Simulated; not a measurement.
# Ge4Cu4Ba3, r2SCAN: a self-consistent calculation at fixed positions

Program: an electronic-structure code (development build), plane waves with its own PAW datasets. The cell is a known structure type with other elements put in, then strained and with its atoms displaced. It was generated, and needn't be a real material.

## Input

Lengths are in Å, energies in eV and positions fractional. Keys for the starting density, mixing and convergence are left out.

```yaml
crystal:
  lattice:
    - [0.046852, -0.017601, 4.493856]
    - [-0.002628, -7.066323, 0.027959]
    - [7.595109, 3.544709, -2.183094]
  atoms:
    - { symbol: Ge, position: [0.518504, 0.782693, 0.983726] }
    - { symbol: Ge, position: [0.503564, 0.19818, 0.996319] }
    - { symbol: Cu, position: [0.366342, 0.140553, 0.651516] }
    - { symbol: Cu, position: [0.68686, 0.848924, 0.33198] }
    - { symbol: Cu, position: [0.330852, 0.509669, 0.662087] }
    - { symbol: Cu, position: [0.685859, 0.485508, 0.340459] }
    - { symbol: Ba, position: [0.125335, 0.143944, 0.268334] }
    - { symbol: Ba, position: [0.867715, 0.852485, 0.719967] }
    - { symbol: Ba, position: [0.929324, 0.506021, 0.978956] }
    - { symbol: Ge, position: [0.146041, 0.704915, 0.42363] }
    - { symbol: Ge, position: [0.782541, 0.299522, 0.605749] }
kpoints:
  mp_grid: { grid: [4, 3, 3], shift: [0.5, 0.5, 0.0] }
magnetization:
  spin_polarized: false
scf:
  occupations: { method: fermi_dirac }
  lower_state_search: "off"
hamiltonian:
  pseudopotentials: { kind: paw }
  xc: r2scan
basis:
  ecutwfc: 500
```

## Result

- Free energy: -61630.2434 eV per cell, -5602.7494 eV per atom (its zero depends on the PAW datasets)
- Energy extrapolated to zero smearing: -61630.1312 eV per cell
- Valence electrons: 162
- k-points at the start of the run: 18
- Spin: not polarised

Electrons near each atom are the smooth valence density's integral over a sphere (radii in Å: Ge 1.40, Cu 1.40, Ba 1.40). The spheres may overlap, only waves up to 11 Å⁻¹ are summed, and the values aren't ionic charges.

| Atom | Electrons |
|---|---|
| Ge 1 | 13.01 |
| Ge 2 | 12.86 |
| Cu 3 | 18.43 |
| Cu 4 | 18.40 |
| Cu 5 | 18.49 |
| Cu 6 | 18.44 |
| Ba 7 | 7.43 |
| Ba 8 | 7.50 |
| Ba 9 | 7.54 |
| Ge 10 | 12.94 |
| Ge 11 | 12.97 |

Long-wave Fourier components of the smooth valence density, as its integral over the cell times exp(-iG·r), in electrons:

| h k l | d, Å | Re | Im |
|---|---|---|---|
| 0 0 1 | 7.616 | -28.8 | 3.83 |
| 0 1 -1 | 6.412 | -10.5 | 1.60 |
| 0 1 0 | 6.408 | -13.0 | 1.09 |
| 1 0 0 | 4.334 | -32.7 | 10.1 |
| 1 0 -1 | 4.285 | -38.5 | 9.52 |
| 0 1 -2 | 4.125 | 37.3 | 3.86 |
| 0 1 1 | 4.122 | 33.7 | -1.10 |
| 0 0 2 | 3.808 | -1.39 | 0.47 |
| 1 1 -1 | 3.805 | 6.01 | -10.4 |
| 1 -1 0 | 3.778 | 2.22 | -9.61 |
| 0 2 -1 | 3.533 | -24.9 | -1.80 |
| 1 1 0 | 3.427 | -11.3 | 5.10 |
| 1 -1 1 | 3.409 | -5.21 | -0.23 |
| 1 0 1 | 3.400 | 19.6 | -5.67 |

This state isn't known to be the ground state.
